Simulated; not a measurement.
# C4Li4, r2SCAN: a self-consistent calculation at fixed positions

Program: an electronic-structure code (development build), plane waves with its own PAW datasets. The cell is a slab in vacuum. It was generated, and needn't be a real material.

## Input

Lengths are in Å, energies in eV and positions fractional. Keys for the starting density, mixing and convergence are left out.

```yaml
crystal:
  lattice:
    - [4.024563, 0.0, 0.0]
    - [-1.173348, -3.955696, 0.0]
    - [0.0, 0.0, 17.871833]
  atoms:
    - { symbol: C, position: [0.979928, 0.287592, 0.081513] }
    - { symbol: C, position: [0.701934, 0.566441, 0.248329] }
    - { symbol: C, position: [0.734136, 0.026937, 0.077676] }
    - { symbol: C, position: [0.45086, 0.296546, 0.250604] }
    - { symbol: Li, position: [0.52221, 0.485008, 0.123133] }
    - { symbol: Li, position: [0.214694, 0.744982, 0.286559] }
    - { symbol: Li, position: [0.192051, 0.842765, 0.046377] }
    - { symbol: Li, position: [0.887117, 0.100453, 0.211074] }
kpoints:
  mp_grid: { grid: [5, 5, 1], shift: [0.5, 0.5, 0.0] }
magnetization:
  spin_polarized: false
scf:
  occupations: { method: fermi_dirac, width: 0.0128 }
  lower_state_search: "off"
hamiltonian:
  pseudopotentials: { kind: paw }
  xc: r2scan
basis:
  ecutwfc: 500
```

## Result

- Free energy: -1826.9710 eV per cell, -228.3714 eV per atom (its zero depends on the PAW datasets)
- Energy extrapolated to zero smearing: -1826.9710 eV per cell
- Valence electrons: 28
- k-points at the start of the run: 13
- Spin: not polarised

Electrons near each atom are the smooth valence density's integral over a sphere (radii in Å: C 1.06, Li 1.40). The spheres may overlap, only waves up to 11 Å⁻¹ are summed, and the values aren't ionic charges.

| Atom | Electrons |
|---|---|
| C 1 | 4.27 |
| C 2 | 4.21 |
| C 3 | 4.28 |
| C 4 | 4.18 |
| Li 5 | 2.88 |
| Li 6 | 2.77 |
| Li 7 | 2.79 |
| Li 8 | 2.91 |

Long-wave Fourier components of the smooth valence density, as its integral over the cell times exp(-iG·r), in electrons:

| h k l | d, Å | Re | Im |
|---|---|---|---|
| 0 0 1 | 17.872 | 12.0 | -20.3 |
| 0 0 2 | 8.936 | -6.07 | -10.9 |
| 0 0 3 | 5.957 | 0.22 | 0.05 |
| 0 0 4 | 4.468 | 5.10 | -8.00 |
| 0 1 0 | 3.956 | -0.67 | -2.72 |
| 0 1 1 | 3.862 | -0.13 | -0.10 |
| 0 1 -1 | 3.862 | 4.01 | -4.19 |
| 1 0 0 | 3.858 | -0.36 | 3.01 |
| 1 0 1 | 3.772 | 4.20 | 3.65 |
| 1 0 -1 | 3.772 | -0.69 | 0.46 |
| 0 1 2 | 3.617 | 0.73 | -0.61 |
| 0 1 -2 | 3.617 | 7.28 | 1.54 |
| 0 0 5 | 3.574 | -5.77 | -11.4 |
| 1 0 2 | 3.542 | 6.71 | -2.05 |

This state isn't known to be the ground state.
